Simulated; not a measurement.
# C2H4, r2SCAN: a self-consistent calculation at fixed positions

Program: an electronic-structure code (development build), plane waves with its own PAW datasets. The system is an isolated atom, molecule or cluster in a periodic box.

## Input

Lengths are in Å, energies in eV and positions fractional. Keys for the starting density, mixing and convergence are left out.

```yaml
crystal:
  lattice:
    - [12.508408, 0.0, 0.0]
    - [0.0, 10.514622, 0.0]
    - [0.0, 0.0, 11.926759]
  atoms:
    - { symbol: C, position: [0.551230345, 0.504448068, 0.496808475] }
    - { symbol: C, position: [0.448762413, 0.497580714, 0.504330091] }
    - { symbol: H, position: [0.593115205, 0.524066347, 0.419582749] }
    - { symbol: H, position: [0.599928113, 0.483744769, 0.570270149] }
    - { symbol: H, position: [0.410032581, 0.475933653, 0.580417251] }
    - { symbol: H, position: [0.400071887, 0.519535522, 0.431504206] }
kpoints:
  mp_grid: { grid: [1, 1, 1], shift: [0.0, 0.0, 0.0] }
magnetization:
  spin_polarized: false
scf:
  occupations: { method: fermi_dirac }
  lower_state_search: "off"
hamiltonian:
  pseudopotentials: { kind: paw }
  xc: r2scan
basis:
  ecutwfc: 500
```

## Result

- Free energy: -566.9036 eV per cell, -94.4839 eV per atom (its zero depends on the PAW datasets)
- Energy extrapolated to zero smearing: -566.9036 eV per cell
- Valence electrons: 12
- k-points at the start of the run: 1
- Spin: not polarised

Electrons near each atom are the smooth valence density's integral over a sphere (radii in Å: C 1.06, H 0.66). The spheres may overlap, only waves up to 11 Å⁻¹ are summed, and the values aren't ionic charges.

| Atom | Electrons |
|---|---|
| C 1 | 4.68 |
| C 2 | 4.72 |
| H 3 | 0.89 |
| H 4 | 0.88 |
| H 5 | 0.92 |
| H 6 | 0.88 |

Long-wave Fourier components of the smooth valence density, as its integral over the cell times exp(-iG·r), in electrons:

| h k l | d, Å | Re | Im |
|---|---|---|---|
| 1 0 0 | 12.508 | -10.6 | 0.02 |
| 0 0 1 | 11.927 | -11.2 | 0.04 |
| 0 1 0 | 10.515 | -11.4 | 0.07 |
| 1 0 1 | 8.632 | 10.0 | -0.05 |
| 1 0 -1 | 8.632 | 9.87 | 0.03 |
| 1 1 0 | 8.049 | 10.0 | -0.08 |
| 1 -1 0 | 8.049 | 10.2 | 0.04 |
| 0 1 1 | 7.887 | 10.9 | -0.10 |
| 0 1 -1 | 7.887 | 10.5 | -0.03 |
| 1 1 1 | 6.672 | -9.63 | 0.10 |
| 1 1 -1 | 6.672 | -9.18 | 0.03 |
| 1 -1 1 | 6.672 | -9.47 | -0.01 |
| 1 -1 -1 | 6.672 | -9.62 | -0.08 |
| 2 0 0 | 6.254 | 7.05 | -0.02 |

This state isn't known to be the ground state.
